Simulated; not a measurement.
# O6Pb2TeMg, r2SCAN: a self-consistent calculation at fixed positions

Program: an electronic-structure code (development build), plane waves with its own PAW datasets. The cell matches entry 1008899 of the Crystallography Open Database, at 1.018 times its volume per atom.

## Input

Lengths are in Å, energies in eV and positions fractional. Keys for the starting density, mixing and convergence are left out.

```yaml
crystal:
  lattice:
    - [0.0, 4.015351, 4.015351]
    - [4.015351, 0.0, 4.015351]
    - [4.015351, 4.015351, 0.0]
  atoms:
    - { symbol: O, position: [0.7393, 0.2607, 0.2607] }
    - { symbol: O, position: [0.2607, 0.7393, 0.2607] }
    - { symbol: O, position: [0.2607, 0.7393, 0.7393] }
    - { symbol: O, position: [0.7393, 0.2607, 0.7393] }
    - { symbol: O, position: [0.2607, 0.2607, 0.7393] }
    - { symbol: O, position: [0.7393, 0.7393, 0.2607] }
    - { symbol: Pb, position: [0.25, 0.25, 0.25] }
    - { symbol: Pb, position: [0.75, 0.75, 0.75] }
    - { symbol: Te, position: [0.5, 0.5, 0.5] }
    - { symbol: Mg, position: [0.0, 0.0, 0.0] }
kpoints:
  mp_grid: { grid: [4, 4, 4], shift: [0.0, 0.0, 0.0] }
magnetization:
  spin_polarized: false
scf:
  occupations: { method: gaussian, width: 0.0619 }
  lower_state_search: "off"
hamiltonian:
  pseudopotentials: { kind: paw }
  xc: r2scan
basis:
  ecutwfc: 500
```

## Result

- Free energy: -36174.9559 eV per cell, -3617.4956 eV per atom (its zero depends on the PAW datasets)
- Energy extrapolated to zero smearing: -36174.9559 eV per cell
- Valence electrons: 90
- k-points at the start of the run: 8
- Spin: not polarised

Electrons near each atom are the smooth valence density's integral over a sphere (radii in Å: O 0.95, Pb 1.40, Te 1.40, Mg 1.40). The spheres may overlap, only waves up to 11 Å⁻¹ are summed, and the values aren't ionic charges.

| Atom | Electrons |
|---|---|
| O 1 | 5.77 |
| O 2 | 5.77 |
| O 3 | 5.77 |
| O 4 | 5.77 |
| O 5 | 5.77 |
| O 6 | 5.77 |
| Pb 7 | 11.73 |
| Pb 8 | 11.73 |
| Te 9 | 15.38 |
| Mg 10 | 9.47 |

Long-wave Fourier components of the smooth valence density, as its integral over the cell times exp(-iG·r), in electrons:

| h k l | d, Å | Re | Im |
|---|---|---|---|
| 0 0 1 | 4.636 | -5.95 | 0.00 |
| 0 1 0 | 4.636 | -5.95 | 0.00 |
| 1 0 0 | 4.636 | -5.95 | 0.00 |
| 1 1 1 | 4.636 | -5.95 | 0.00 |
| 0 1 1 | 4.015 | 10.7 | 0.00 |
| 1 0 1 | 4.015 | 10.7 | 0.00 |
| 1 1 0 | 4.015 | 10.7 | 0.00 |
| 0 1 -1 | 2.839 | 21.0 | 0.00 |
| 1 0 -1 | 2.839 | 21.0 | 0.00 |
| 1 1 2 | 2.839 | 21.0 | 0.00 |
| 1 2 1 | 2.839 | 21.0 | 0.00 |
| 1 -1 0 | 2.839 | 21.0 | 0.00 |
| 2 1 1 | 2.839 | 21.0 | 0.00 |
| 0 1 2 | 2.421 | -0.60 | 0.00 |

This state isn't known to be the ground state.
